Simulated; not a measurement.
# I6NiK2, PBE: a self-consistent calculation at fixed positions

Program: an electronic-structure code (development build), plane waves with its own PAW datasets. The cell is a known structure type with other elements put in, then strained and with its atoms displaced. It was generated, and needn't be a real material.

## Input

Lengths are in Å, energies in eV and positions fractional. Keys for the starting density, mixing and convergence are left out.

```yaml
crystal:
  lattice:
    - [-0.092609, 5.203335, 5.314253]
    - [5.444212, -0.034473, 5.256117]
    - [5.453647, 5.154634, -0.043908]
  atoms:
    - { symbol: I, position: [0.79574, 0.201414, 0.202298] }
    - { symbol: I, position: [0.198616, 0.803215, 0.197205] }
    - { symbol: I, position: [0.199646, 0.793263, 0.799675] }
    - { symbol: I, position: [0.7984, 0.203158, 0.790732] }
    - { symbol: I, position: [0.198688, 0.202698, 0.801767] }
    - { symbol: I, position: [0.804129, 0.797454, 0.20338] }
    - { symbol: Ni, position: [0.003161, 0.001161, 0.002638] }
    - { symbol: K, position: [0.250509, 0.247139, 0.247557] }
    - { symbol: K, position: [0.751163, 0.74668, 0.749493] }
kpoints:
  mp_grid: { grid: [3, 3, 3], shift: [0.5, 0.0, 0.0] }
magnetization:
  spin_polarized: false
scf:
  occupations: { method: fermi_dirac }
  lower_state_search: "off"
hamiltonian:
  pseudopotentials: { kind: paw }
  xc: pbe
basis:
  ecutwfc: 420
```

## Result

- Free energy: -53987.1216 eV per cell, -5998.5691 eV per atom (its zero depends on the PAW datasets)
- Energy extrapolated to zero smearing: -53987.0730 eV per cell
- Valence electrons: 138
- k-points at the start of the run: 14
- Spin: not polarised

Electrons near each atom are the smooth valence density's integral over a sphere (radii in Å: I 1.40, Ni 1.38, K 1.40). The spheres may overlap, only waves up to 11 Å⁻¹ are summed, and the values aren't ionic charges.

| Atom | Electrons |
|---|---|
| I 1 | 15.39 |
| I 2 | 15.63 |
| I 3 | 15.34 |
| I 4 | 15.42 |
| I 5 | 15.49 |
| I 6 | 15.46 |
| Ni 7 | 20.41 |
| K 8 | 7.79 |
| K 9 | 7.79 |

Long-wave Fourier components of the smooth valence density, as its integral over the cell times exp(-iG·r), in electrons:

| h k l | d, Å | Re | Im |
|---|---|---|---|
| 1 0 0 | 6.228 | 44.2 | -0.20 |
| 0 0 1 | 6.153 | 43.1 | -0.15 |
| 0 1 0 | 6.141 | 42.8 | -0.17 |
| 1 1 1 | 6.089 | 42.7 | -0.52 |
| 0 1 1 | 5.494 | 35.3 | -1.03 |
| 1 1 0 | 5.306 | 35.5 | 0.14 |
| 1 0 1 | 5.196 | 34.9 | -2.21 |
| 1 0 -1 | 3.853 | 11.7 | -1.48 |
| 1 -1 0 | 3.805 | 11.2 | -1.21 |
| 1 2 1 | 3.781 | 11.0 | -0.41 |
| 1 1 2 | 3.746 | 10.7 | -3.17 |
| 2 1 1 | 3.717 | 11.7 | 0.14 |
| 0 1 -1 | 3.708 | 11.2 | 1.61 |
| 1 -1 -1 | 3.318 | 11.6 | -0.03 |

This state isn't known to be the ground state.
